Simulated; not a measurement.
# Fe2C2O6, r2SCAN: a self-consistent calculation at fixed positions

Program: an electronic-structure code (development build), plane waves with its own PAW datasets. The cell is strained, with displaced atoms. It was generated, and needn't be a real material.

## Input

Lengths are in Å, energies in eV and positions fractional. Keys for the starting density, mixing and convergence are left out.

```yaml
crystal:
  lattice:
    - [2.352645, 4.067995, 0.016649]
    - [-2.337252, 4.059108, 0.010523]
    - [0.001582, -2.691845, 5.143047]
  atoms:
    - { symbol: Fe, position: [0.986154, 0.011142, 0.995729] }
    - { symbol: Fe, position: [0.501901, 0.501497, 0.496413] }
    - { symbol: C, position: [0.244921, 0.25839, 0.757427] }
    - { symbol: C, position: [0.737886, 0.756288, 0.244176] }
    - { symbol: O, position: [0.510128, 0.977344, 0.75296] }
    - { symbol: O, position: [0.259778, 0.500728, 0.747521] }
    - { symbol: O, position: [0.972732, 0.26315, 0.76117] }
    - { symbol: O, position: [0.490283, 0.025891, 0.261956] }
    - { symbol: O, position: [0.736305, 0.493263, 0.244903] }
    - { symbol: O, position: [0.023702, 0.754058, 0.24023] }
kpoints:
  mp_grid: { grid: [5, 5, 4], shift: [0.5, 0.5, 0.5] }
magnetization:
  spin_polarized: false
scf:
  occupations: { method: fermi_dirac }
  lower_state_search: "off"
hamiltonian:
  pseudopotentials: { kind: paw }
  xc: r2scan
basis:
  ecutwfc: 500
```

## Result

- Free energy: -12881.3660 eV per cell, -1288.1366 eV per atom (its zero depends on the PAW datasets)
- Energy extrapolated to zero smearing: -12881.3655 eV per cell
- Valence electrons: 76
- k-points at the start of the run: 50
- Spin: not polarised

Electrons near each atom are the smooth valence density's integral over a sphere (radii in Å: Fe 1.40, C 1.06, O 0.95). The spheres may overlap, only waves up to 11 Å⁻¹ are summed, and the values aren't ionic charges.

| Atom | Electrons |
|---|---|
| Fe 1 | 15.30 |
| Fe 2 | 15.35 |
| C 3 | 6.40 |
| C 4 | 6.23 |
| O 5 | 5.99 |
| O 6 | 6.11 |
| O 7 | 6.00 |
| O 8 | 6.08 |
| O 9 | 6.05 |
| O 10 | 5.90 |

Long-wave Fourier components of the smooth valence density, as its integral over the cell times exp(-iG·r), in electrons:

| h k l | d, Å | Re | Im |
|---|---|---|---|
| 0 0 1 | 5.152 | 0.75 | 0.08 |
| 1 0 0 | 3.940 | -0.99 | 1.39 |
| 0 1 0 | 3.924 | -0.44 | -1.05 |
| 1 1 -1 | 3.924 | -0.56 | 0.90 |
| 1 1 0 | 3.607 | 12.5 | 0.01 |
| 1 0 -1 | 3.592 | 13.3 | 0.26 |
| 0 1 -1 | 3.589 | 11.5 | -0.88 |
| 1 0 1 | 2.810 | 32.9 | 1.86 |
| 0 1 1 | 2.799 | 32.1 | -0.94 |
| 1 1 -2 | 2.791 | 30.9 | -0.28 |
| 0 0 2 | 2.576 | -6.47 | 1.51 |
| 1 1 1 | 2.468 | 0.69 | -0.41 |
| 0 1 -2 | 2.457 | -1.02 | -1.51 |
| 1 0 -2 | 2.455 | 0.53 | 1.47 |

This state isn't known to be the ground state.
